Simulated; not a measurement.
# Sr3Si2Al2, a composed functional: a self-consistent calculation at fixed positions

Program: an electronic-structure code (development build), plane waves with its own PAW datasets. The cell is a known structure type with other elements put in, at an estimated volume. It was generated, and needn't be a real material.

## Input

Lengths are in Å, energies in eV and positions fractional. Keys for the starting density, mixing and convergence are left out.

```yaml
crystal:
  lattice:
    - [0.0, 0.0, 4.889415]
    - [4.045483, 0.0, 0.0]
    - [2.022741, 9.416044, -2.444707]
  atoms:
    - { symbol: Sr, position: [0.0, 0.5, 0.0] }
    - { symbol: Si, position: [0.3665, 0.6335, 0.733] }
    - { symbol: Si, position: [0.6335, 0.3665, 0.267] }
    - { symbol: Al, position: [0.4357, 0.0643, 0.8714] }
    - { symbol: Al, position: [0.5643, 0.9357, 0.1286] }
    - { symbol: Sr, position: [0.185, 0.815, 0.37] }
    - { symbol: Sr, position: [0.815, 0.185, 0.63] }
kpoints:
  mp_grid: { grid: [4, 5, 2], shift: [0.5, 0.0, 0.0] }
magnetization:
  spin_polarized: false
scf:
  occupations: { method: cold, width: 0.0498 }
  lower_state_search: "off"
hamiltonian:
  pseudopotentials: { kind: paw }
  xc: { exchange: b88, correlation: lda }
basis:
  ecutwfc: 420
```

## Result

- Free energy: -13216.0692 eV per cell, -1888.0099 eV per atom (its zero depends on the PAW datasets)
- Energy extrapolated to zero smearing: -13216.0688 eV per cell
- Valence electrons: 44
- k-points at the start of the run: 20
- Spin: not polarised

Electrons near each atom are the smooth valence density's integral over a sphere (radii in Å: Sr 1.40, Si 1.40, Al 1.40). The spheres may overlap, only waves up to 11 Å⁻¹ are summed, and the values aren't ionic charges.

| Atom | Electrons |
|---|---|
| Sr 1 | 8.08 |
| Si 2 | 3.41 |
| Si 3 | 3.41 |
| Al 4 | 2.36 |
| Al 5 | 2.36 |
| Sr 6 | 8.06 |
| Sr 7 | 8.06 |

Long-wave Fourier components of the smooth valence density, as its integral over the cell times exp(-iG·r), in electrons:

| h k l | d, Å | Re | Im |
|---|---|---|---|
| 0 0 1 | 9.416 | -0.44 | 0.00 |
| 1 0 -1 | 4.732 | 5.98 | 0.00 |
| 1 0 0 | 4.732 | 5.98 | 0.00 |
| 0 0 2 | 4.708 | 0.80 | 0.00 |
| 0 1 1 | 3.955 | -1.74 | 0.00 |
| 0 1 0 | 3.955 | -1.74 | 0.00 |
| 1 0 -2 | 3.857 | -2.77 | 0.00 |
| 1 0 1 | 3.857 | -2.77 | 0.00 |
| 0 1 2 | 3.401 | -11.9 | 0.00 |
| 0 1 -1 | 3.401 | -11.9 | 0.00 |
| 0 0 3 | 3.139 | 12.6 | 0.00 |
| 1 1 0 | 3.117 | 6.21 | 0.00 |
| 1 -1 -1 | 3.117 | 6.21 | 0.00 |
| 1 0 2 | 2.984 | 14.4 | 0.00 |

This state isn't known to be the ground state.
